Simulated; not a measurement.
# CaAs2, RPBE: a self-consistent calculation at fixed positions

Program: an electronic-structure code (development build), plane waves with its own PAW datasets. The cell is a known structure type with other elements put in, then strained and with its atoms displaced. It was generated, and needn't be a real material.

## Input

Lengths are in Å, energies in eV and positions fractional. Keys for the starting density, mixing and convergence are left out.

```yaml
crystal:
  lattice:
    - [-0.038324, 3.101396, 3.086911]
    - [2.879366, 0.016917, 3.03167]
    - [2.923252, 3.090042, -0.026969]
  atoms:
    - { symbol: Ca, position: [0.046672, 0.026718, 0.930029] }
    - { symbol: As, position: [0.265107, 0.241262, 0.222429] }
    - { symbol: As, position: [0.708829, 0.796843, 0.742499] }
kpoints:
  mp_grid: { grid: [5, 5, 5], shift: [0.5, 0.0, 0.5] }
magnetization:
  spin_polarized: false
scf:
  occupations: { method: fermi_dirac }
  lower_state_search: "off"
hamiltonian:
  pseudopotentials: { kind: paw }
  xc: rpbe
basis:
  ecutwfc: 420
```

## Result

- Free energy: -11543.2363 eV per cell, -3847.7454 eV per atom (its zero depends on the PAW datasets)
- Energy extrapolated to zero smearing: -11543.2117 eV per cell
- Valence electrons: 40
- k-points at the start of the run: 63
- Spin: not polarised

Electrons near each atom are the smooth valence density's integral over a sphere (radii in Å: Ca 1.40, As 1.40). The spheres may overlap, only waves up to 11 Å⁻¹ are summed, and the values aren't ionic charges.

| Atom | Electrons |
|---|---|
| Ca 1 | 9.24 |
| As 2 | 14.17 |
| As 3 | 14.19 |

Long-wave Fourier components of the smooth valence density, as its integral over the cell times exp(-iG·r), in electrons:

| h k l | d, Å | Re | Im |
|---|---|---|---|
| 1 0 0 | 3.532 | 2.30 | -2.23 |
| 0 0 1 | 3.516 | 7.18 | 2.92 |
| 1 1 1 | 3.471 | 5.04 | -0.25 |
| 0 1 0 | 3.447 | 10.0 | -1.51 |
| 1 0 1 | 3.087 | -14.2 | -3.04 |
| 1 1 0 | 3.072 | -15.2 | -1.85 |
| 0 1 1 | 2.920 | -13.9 | 1.70 |
| 2 1 1 | 2.188 | 19.1 | 1.16 |
| 0 1 -1 | 2.167 | 18.3 | -5.78 |
| 1 0 -1 | 2.146 | 17.8 | -3.04 |
| 1 1 2 | 2.123 | 18.4 | 4.31 |
| 1 -1 0 | 2.119 | 17.8 | 2.36 |
| 1 2 1 | 2.088 | 18.3 | -1.40 |
| 2 1 0 | 1.863 | 4.70 | -2.02 |

This state isn't known to be the ground state.
